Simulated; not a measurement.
# Br4Se4Sb4, r2SCAN: a self-consistent calculation at fixed positions

Program: an electronic-structure code (development build), plane waves with its own PAW datasets. The cell is a slab in vacuum. It was generated, and needn't be a real material.

## Input

Lengths are in Å, energies in eV and positions fractional. Keys for the starting density, mixing and convergence are left out.

```yaml
crystal:
  lattice:
    - [8.205544, 0.0, 0.0]
    - [0.039403, -3.973453, 0.0]
    - [0.0, 0.0, 26.41142723]
  atoms:
    - { symbol: Br, position: [0.517701, 0.252809, 0.3761146] }
    - { symbol: Br, position: [0.48936, 0.786094, 0.5079853] }
    - { symbol: Br, position: [0.015613, 0.249474, 0.32183039] }
    - { symbol: Br, position: [0.990947, 0.799306, 0.56409464] }
    - { symbol: Se, position: [0.834781, 0.270002, 0.46063695] }
    - { symbol: Se, position: [0.162104, 0.768202, 0.42436953] }
    - { symbol: Se, position: [0.342684, 0.290955, 0.61245173] }
    - { symbol: Se, position: [0.667585, 0.797397, 0.64565622] }
    - { symbol: Sb, position: [0.126915, 0.280148, 0.49084556] }
    - { symbol: Sb, position: [0.871478, 0.768036, 0.39296305] }
    - { symbol: Sb, position: [0.625962, 0.287078, 0.57849946] }
    - { symbol: Sb, position: [0.379524, 0.807429, 0.67816961] }
kpoints:
  mp_grid: { grid: [3, 5, 1], shift: [0.5, 0.5, 0.0] }
magnetization:
  spin_polarized: false
scf:
  occupations: { method: methfessel_paxton, width: 0.0489 }
  lower_state_search: "off"
hamiltonian:
  pseudopotentials: { kind: paw }
  xc: r2scan
efield:
  axis: 3
  dipole_correction: true
basis:
  ecutwfc: 500
```

## Result

- Free energy: -59082.9529 eV per cell, -4923.5794 eV per atom (its zero depends on the PAW datasets)
- Energy extrapolated to zero smearing: -59082.9523 eV per cell
- Valence electrons: 152
- k-points at the start of the run: 8
- Spin: not polarised

Electrons near each atom are the smooth valence density's integral over a sphere (radii in Å: Br 1.40, Se 1.40, Sb 1.40). The spheres may overlap, only waves up to 11 Å⁻¹ are summed, and the values aren't ionic charges.

| Atom | Electrons |
|---|---|
| Br 1 | 5.91 |
| Br 2 | 6.02 |
| Br 3 | 5.98 |
| Br 4 | 6.08 |
| Se 5 | 15.12 |
| Se 6 | 15.09 |
| Se 7 | 15.10 |
| Se 8 | 15.13 |
| Sb 9 | 13.03 |
| Sb 10 | 12.92 |
| Sb 11 | 13.00 |
| Sb 12 | 13.07 |

Long-wave Fourier components of the smooth valence density, as its integral over the cell times exp(-iG·r), in electrons:

| h k l | d, Å | Re | Im |
|---|---|---|---|
| 0 0 1 | 26.411 | -119 | 13.9 |
| 0 0 2 | 13.206 | 45.1 | -11.6 |
| 0 0 3 | 8.804 | 15.3 | -6.76 |
| 1 0 0 | 8.205 | -0.79 | 1.16 |
| 1 0 1 | 7.836 | -1.24 | -37.5 |
| 1 0 -1 | 7.836 | -9.69 | 33.2 |
| 1 0 2 | 6.969 | 15.2 | 47.3 |
| 1 0 -2 | 6.969 | 21.3 | -42.5 |
| 0 0 4 | 6.603 | -32.1 | 25.4 |
| 1 0 3 | 6.002 | -27.3 | -26.6 |
| 1 0 -3 | 6.002 | -23.1 | 29.9 |
| 0 0 5 | 5.282 | 17.3 | -29.6 |
| 1 0 4 | 5.144 | 24.8 | -0.43 |
| 1 0 -4 | 5.144 | 14.1 | -14.5 |

This state isn't known to be the ground state.
